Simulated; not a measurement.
# H, r2SCAN: a self-consistent calculation at fixed positions

Program: an electronic-structure code (development build), plane waves with its own PAW datasets. The system is an isolated atom, molecule or cluster in a periodic box.

## Input

Lengths are in Å, energies in eV and positions fractional. Keys for the starting density, mixing and convergence are left out.

```yaml
crystal:
  lattice:
    - [11.824718, 0.0, 0.0]
    - [0.0, 8.530522, 0.0]
    - [0.0, 0.0, 10.074154]
  atoms:
    - { symbol: H, position: [0.66516, 0.620059, 0.035869] }
kpoints:
  mp_grid: { grid: [1, 1, 1], shift: [0.0, 0.0, 0.0] }
magnetization:
  spin_polarized: false
scf:
  occupations: { method: fermi_dirac, width: 0.0402 }
  lower_state_search: "off"
hamiltonian:
  pseudopotentials: { kind: paw }
  xc: r2scan
basis:
  ecutwfc: 500
```

## Result

- Free energy: -12.3785 eV per cell, -12.3785 eV per atom (its zero depends on the PAW datasets)
- Energy extrapolated to zero smearing: -12.3507 eV per cell
- Valence electrons: 1
- k-points at the start of the run: 1
- Spin: not polarised

Electrons near each atom are the smooth valence density's integral over a sphere (radii in Å: H 0.66). The spheres may overlap, only waves up to 11 Å⁻¹ are summed, and the values aren't ionic charges.

| Atom | Electrons |
|---|---|
| H 1 | 0.41 |

Long-wave Fourier components of the smooth valence density, as its integral over the cell times exp(-iG·r), in electrons:

| h k l | d, Å | Re | Im |
|---|---|---|---|
| 1 0 0 | 11.825 | -0.48 | 0.82 |
| 0 0 1 | 10.074 | 0.91 | -0.21 |
| 0 1 0 | 8.530 | -0.67 | 0.63 |
| 1 0 1 | 7.668 | -0.27 | 0.85 |
| 1 0 -1 | 7.668 | -0.62 | 0.65 |
| 1 1 0 | 6.918 | -0.19 | -0.85 |
| 1 -1 0 | 6.918 | 0.84 | -0.24 |
| 0 1 1 | 6.510 | -0.48 | 0.71 |
| 0 1 -1 | 6.510 | -0.74 | 0.43 |
| 2 0 0 | 5.912 | -0.40 | -0.73 |
| 1 1 1 | 5.703 | -0.36 | -0.74 |
| 1 1 -1 | 5.703 | 0.00 | -0.82 |
| 1 -1 1 | 5.703 | 0.72 | -0.40 |
| 1 -1 -1 | 5.703 | 0.82 | -0.05 |

This state isn't known to be the ground state.
